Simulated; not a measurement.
# LiB2Rb, PBE: a self-consistent calculation at fixed positions

Program: an electronic-structure code (development build), plane waves with its own PAW datasets. The cell is a known structure type with other elements put in, then strained and with its atoms displaced. It was generated, and needn't be a real material.

## Input

Lengths are in Å, energies in eV and positions fractional. Keys for the starting density, mixing and convergence are left out.

```yaml
crystal:
  lattice:
    - [0.001283, 3.080216, 3.103339]
    - [3.048729, 0.021731, 3.082891]
    - [3.066319, 3.077358, 0.004141]
  atoms:
    - { symbol: Li, position: [0.487998, 0.524204, 0.48057] }
    - { symbol: B, position: [0.222262, 0.279729, 0.202822] }
    - { symbol: B, position: [0.731196, 0.767609, 0.782034] }
    - { symbol: Rb, position: [0.005507, 0.976697, 0.97937] }
kpoints:
  mp_grid: { grid: [5, 5, 5], shift: [0.0, 0.0, 0.0] }
magnetization:
  spin_polarized: false
scf:
  occupations: { method: fermi_dirac }
  lower_state_search: "off"
hamiltonian:
  pseudopotentials: { kind: paw }
  xc: pbe
basis:
  ecutwfc: 420
```

## Result

- Free energy: -3775.4339 eV per cell, -943.8585 eV per atom (its zero depends on the PAW datasets)
- Energy extrapolated to zero smearing: -3775.3933 eV per cell
- Valence electrons: 18
- k-points at the start of the run: 63
- Spin: not polarised

Electrons near each atom are the smooth valence density's integral over a sphere (radii in Å: Li 1.40, B 1.15, Rb 1.40). The spheres may overlap, only waves up to 11 Å⁻¹ are summed, and the values aren't ionic charges.

| Atom | Electrons |
|---|---|
| Li 1 | 2.78 |
| B 2 | 2.24 |
| B 3 | 2.24 |
| Rb 4 | 7.82 |

Long-wave Fourier components of the smooth valence density, as its integral over the cell times exp(-iG·r), in electrons:

| h k l | d, Å | Re | Im |
|---|---|---|---|
| 1 1 1 | 3.558 | 2.08 | 1.04 |
| 1 0 0 | 3.555 | 3.13 | -0.29 |
| 0 0 1 | 3.551 | 3.83 | 0.43 |
| 0 1 0 | 3.524 | 2.84 | 1.00 |
| 1 1 0 | 3.091 | 3.45 | 0.34 |
| 1 0 1 | 3.068 | 3.58 | 0.29 |
| 0 1 1 | 3.057 | 3.41 | 1.38 |
| 2 1 1 | 2.186 | 4.93 | 0.86 |
| 1 0 -1 | 2.179 | 4.80 | -0.35 |
| 1 1 2 | 2.172 | 4.61 | 1.17 |
| 0 1 -1 | 2.169 | 4.73 | -0.58 |
| 1 2 1 | 2.168 | 4.77 | 0.58 |
| 1 -1 0 | 2.159 | 4.72 | 0.24 |
| 2 1 0 | 1.867 | 0.03 | 0.10 |

This state isn't known to be the ground state.
